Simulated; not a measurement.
# Pd5Ca, PBE with spin-orbit coupling: a self-consistent calculation at fixed positions

Program: an electronic-structure code (development build), plane waves with its own PAW datasets. The cell is a known structure type with other elements put in, at an estimated volume. It was generated, and needn't be a real material.

## Input

Lengths are in Å, energies in eV and positions fractional. Keys for the starting density, mixing and convergence are left out.

```yaml
crystal:
  lattice:
    - [0.0, 3.649472, 3.649472]
    - [3.649472, 0.0, 3.649472]
    - [3.649472, 3.649472, 0.0]
  atoms:
    - { symbol: Pd, position: [0.25, 0.25, 0.25], spin: 1, spin_axis: [0.70711, 0.70711, 0.0] }
    - { symbol: Ca, position: [0.0, 0.0, 0.0] }
    - { symbol: Pd, position: [0.625, 0.625, 0.625], spin: 1, spin_axis: [0.70711, 0.70711, 0.0] }
    - { symbol: Pd, position: [0.125, 0.625, 0.625], spin: 1, spin_axis: [0.70711, 0.70711, 0.0] }
    - { symbol: Pd, position: [0.625, 0.625, 0.125], spin: 1, spin_axis: [0.70711, 0.70711, 0.0] }
    - { symbol: Pd, position: [0.625, 0.125, 0.625], spin: 1, spin_axis: [0.70711, 0.70711, 0.0] }
kpoints:
  mp_grid: { grid: [4, 4, 4], shift: [0.0, 0.0, 0.0] }
magnetization:
  noncollinear: true
  spin_orbit: true
scf:
  occupations: { method: fermi_dirac, width: 0.0201 }
hamiltonian:
  pseudopotentials: { kind: paw_fr }
  xc: pbe
basis:
  ecutwfc: 420
```

## Result

- Free energy: -36692.8916 eV per cell, -6115.4819 eV per atom (its zero depends on the PAW datasets)
- Energy extrapolated to zero smearing: -36692.8831 eV per cell
- Valence electrons: 100
- k-points at the start of the run: 26
- Spin: spinor wavefunctions, with every site's spin moment under 0.01 μB

Electrons near each atom are the smooth valence density's integral over a sphere (radii in Å: Pd 1.40, Ca 1.40). The spheres may overlap, only waves up to 11 Å⁻¹ are summed, and the values aren't ionic charges.

| Atom | Electrons |
|---|---|
| Pd 1 | 17.11 |
| Ca 2 | 8.60 |
| Pd 3 | 17.53 |
| Pd 4 | 17.53 |
| Pd 5 | 17.53 |
| Pd 6 | 17.53 |

Long-wave Fourier components of the smooth valence density, as the integral over the cell of the density times exp(-iG·r), in electrons:

| h k l | d, Å | Re | Im |
|---|---|---|---|
| 0 0 1 | 4.214 | -13.0 | 5.88 |
| 0 1 0 | 4.214 | -13.0 | 5.88 |
| 1 0 0 | 4.214 | -13.0 | 5.88 |
| 1 1 1 | 4.214 | -13.0 | -5.88 |
| 0 1 1 | 3.650 | -6.80 | 0.00 |
| 1 0 1 | 3.650 | -6.80 | 0.00 |
| 1 1 0 | 3.650 | -6.80 | 0.00 |
| 0 1 -1 | 2.581 | 15.0 | 0.00 |
| 1 0 -1 | 2.581 | 15.0 | 0.00 |
| 1 1 2 | 2.581 | 15.0 | 0.00 |
| 1 2 1 | 2.581 | 15.0 | 0.00 |
| 1 -1 0 | 2.581 | 15.0 | 0.00 |
| 2 1 1 | 2.581 | 15.0 | 0.00 |
| 0 1 2 | 2.201 | 16.1 | 20.4 |

This state isn't known to be the ground state.
